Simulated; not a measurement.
# Cs2Ni2I6Au, PBEsol +U: a self-consistent calculation at fixed positions

Program: an electronic-structure code (development build), plane waves with its own PAW datasets. The cell is a crystal's, with a point defect. It was generated, and needn't be a real material.

## Input

Lengths are in Å, energies in eV and positions fractional. Keys for the starting density, mixing and convergence are left out.

```yaml
crystal:
  lattice:
    - [8.26877, 0.183328, -0.045753]
    - [-3.975618, 6.991924, -0.0086]
    - [-0.038329, -0.030449, 6.85818]
  atoms:
    - { symbol: Cs, position: [0.330644, 0.668946, 0.754063] }
    - { symbol: Cs, position: [0.648591, 0.316086, 0.243334] }
    - { symbol: Ni, position: [0.992627, 0.001549, 9.7e-05] }
    - { symbol: Ni, position: [0.989379, 0.99341, 0.488365] }
    - { symbol: I, position: [0.161933, 0.320644, 0.267172] }
    - { symbol: I, position: [0.868044, 0.189211, 0.72645] }
    - { symbol: I, position: [0.686247, 0.833486, 0.257412] }
    - { symbol: I, position: [0.837316, 0.66024, 0.736043] }
    - { symbol: I, position: [0.13203, 0.823919, 0.2719] }
    - { symbol: I, position: [0.322169, 0.167353, 0.740604] }
    - { symbol: Au, position: [0.282272, 0.245421, 0.029862] }
kpoints:
  mp_grid: { grid: [3, 3, 3], shift: [0.5, 0.0, 0.5] }
magnetization:
  spin_polarized: false
scf:
  occupations: { method: fermi_dirac, width: 0.0736 }
  lower_state_search: "off"
hamiltonian:
  pseudopotentials: { kind: paw }
  xc: pbesol
  hubbard:
    projectors: all-electron-ortho-atomic
    sites: [{ species: Ni, l: d, u_eff: 2.92 }]
total_charge: -1
basis:
  ecutwfc: 420
```

## Result

- Free energy: -80373.3559 eV per cell, -7306.6687 eV per atom (its zero depends on the PAW datasets)
- Energy extrapolated to zero smearing: -80373.2789 eV per cell
- Valence electrons: 176
- k-points at the start of the run: 14
- Spin: not polarised

Electrons near each atom are the smooth valence density's integral over a sphere (radii in Å: Cs 1.40, Ni 1.38, I 1.40, Au 1.40). The spheres may overlap, only waves up to 11 Å⁻¹ are summed, and the values aren't ionic charges.

| Atom | Electrons |
|---|---|
| Cs 1 | 6.68 |
| Cs 2 | 6.69 |
| Ni 3 | 17.54 |
| Ni 4 | 17.37 |
| I 5 | 15.61 |
| I 6 | 15.10 |
| I 7 | 15.13 |
| I 8 | 15.10 |
| I 9 | 15.12 |
| I 10 | 15.59 |
| Au 11 | 18.91 |

Eigenvalues of the Hubbard occupation matrices (for one spin):

- Ni 3 3d: 0.73 0.95 0.95 0.97 0.98
- Ni 4 3d: 0.70 0.89 0.98 0.98 0.98

Long-wave Fourier components of the smooth valence density, as its integral over the cell times exp(-iG·r), in electrons:

| h k l | d, Å | Re | Im |
|---|---|---|---|
| 1 0 0 | 7.278 | 47.0 | -15.0 |
| 0 1 0 | 7.078 | 41.2 | -18.3 |
| 1 -1 0 | 7.001 | 64.3 | -4.52 |
| 0 0 1 | 6.858 | 8.48 | -4.40 |
| 1 0 -1 | 5.026 | 5.01 | -14.6 |
| 1 0 1 | 4.957 | -18.4 | -15.6 |
| 0 1 -1 | 4.946 | -12.4 | -11.2 |
| 1 -1 -1 | 4.911 | 3.46 | 3.92 |
| 0 1 1 | 4.904 | 11.0 | -20.0 |
| 1 -1 1 | 4.887 | 24.9 | -10.3 |
| 1 1 0 | 4.178 | -0.59 | 3.98 |
| 2 -1 0 | 4.131 | 10.5 | -10.5 |
| 1 -2 0 | 4.021 | 18.5 | 14.7 |
| 2 0 0 | 3.639 | -14.5 | 8.91 |

This state isn't known to be the ground state.
